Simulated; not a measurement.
# Ba2Au2S8, PBE: a self-consistent calculation at fixed positions

Program: an electronic-structure code (development build), plane waves with its own PAW datasets. The cell is a slab in vacuum. It was generated, and needn't be a real material.

## Input

Lengths are in Å, energies in eV and positions fractional. Keys for the starting density, mixing and convergence are left out.

```yaml
crystal:
  lattice:
    - [6.981546, 0.0, 0.0]
    - [-2.419407, 8.572191, 0.0]
    - [0.0, 0.0, 13.081315]
  atoms:
    - { symbol: Ba, position: [0.362933, 0.126347, 0.326933] }
    - { symbol: Ba, position: [0.316711, 0.72761, 0.046461] }
    - { symbol: Au, position: [0.773458, 0.903692, 0.279589] }
    - { symbol: Au, position: [0.914095, 0.948611, 0.088355] }
    - { symbol: S, position: [0.918791, 0.737617, 0.187442] }
    - { symbol: S, position: [0.75508, 0.104354, 0.186957] }
    - { symbol: S, position: [0.212891, 0.111115, 0.061166] }
    - { symbol: S, position: [0.454157, 0.743748, 0.300332] }
    - { symbol: S, position: [0.994284, 0.274676, 0.217429] }
    - { symbol: S, position: [0.693857, 0.572075, 0.150539] }
    - { symbol: S, position: [0.163836, 0.329968, 0.092] }
    - { symbol: S, position: [0.530672, 0.530536, 0.281658] }
kpoints:
  mp_grid: { grid: [3, 2, 1], shift: [0.0, 0.5, 0.0] }
magnetization:
  spin_polarized: false
scf:
  occupations: { method: fermi_dirac }
  lower_state_search: "off"
hamiltonian:
  pseudopotentials: { kind: paw }
  xc: pbe
basis:
  ecutwfc: 420
```

## Result

- Free energy: -45413.2931 eV per cell, -3784.4411 eV per atom (its zero depends on the PAW datasets)
- Energy extrapolated to zero smearing: -45413.1480 eV per cell
- Valence electrons: 106
- k-points at the start of the run: 3
- Spin: not polarised

Electrons near each atom are the smooth valence density's integral over a sphere (radii in Å: Ba 1.40, Au 1.40, S 1.32). The spheres may overlap, only waves up to 11 Å⁻¹ are summed, and the values aren't ionic charges.

| Atom | Electrons |
|---|---|
| Ba 1 | 7.27 |
| Ba 2 | 7.27 |
| Au 3 | 18.24 |
| Au 4 | 18.21 |
| S 5 | 5.90 |
| S 6 | 5.87 |
| S 7 | 5.55 |
| S 8 | 5.46 |
| S 9 | 5.74 |
| S 10 | 5.80 |
| S 11 | 5.59 |
| S 12 | 5.54 |

Long-wave Fourier components of the smooth valence density, as its integral over the cell times exp(-iG·r), in electrons:

| h k l | d, Å | Re | Im |
|---|---|---|---|
| 0 0 1 | 13.081 | 33.1 | -76.2 |
| 0 1 0 | 8.572 | 30.5 | 15.5 |
| 0 1 1 | 7.170 | 20.1 | -16.1 |
| 0 1 -1 | 7.170 | -1.75 | 25.6 |
| 1 0 0 | 6.719 | 11.2 | 16.0 |
| 0 0 2 | 6.541 | -22.7 | -24.1 |
| 1 -1 0 | 6.163 | 34.3 | 19.5 |
| 1 0 1 | 5.977 | 38.2 | -6.72 |
| 1 0 -1 | 5.977 | -1.75 | 3.38 |
| 1 -1 1 | 5.575 | 27.9 | -20.1 |
| 1 -1 -1 | 5.575 | -3.39 | 30.7 |
| 0 1 2 | 5.200 | -2.01 | -8.94 |
| 0 1 -2 | 5.200 | -4.47 | 0.78 |
| 1 1 0 | 4.704 | 1.59 | 12.3 |

This state isn't known to be the ground state.
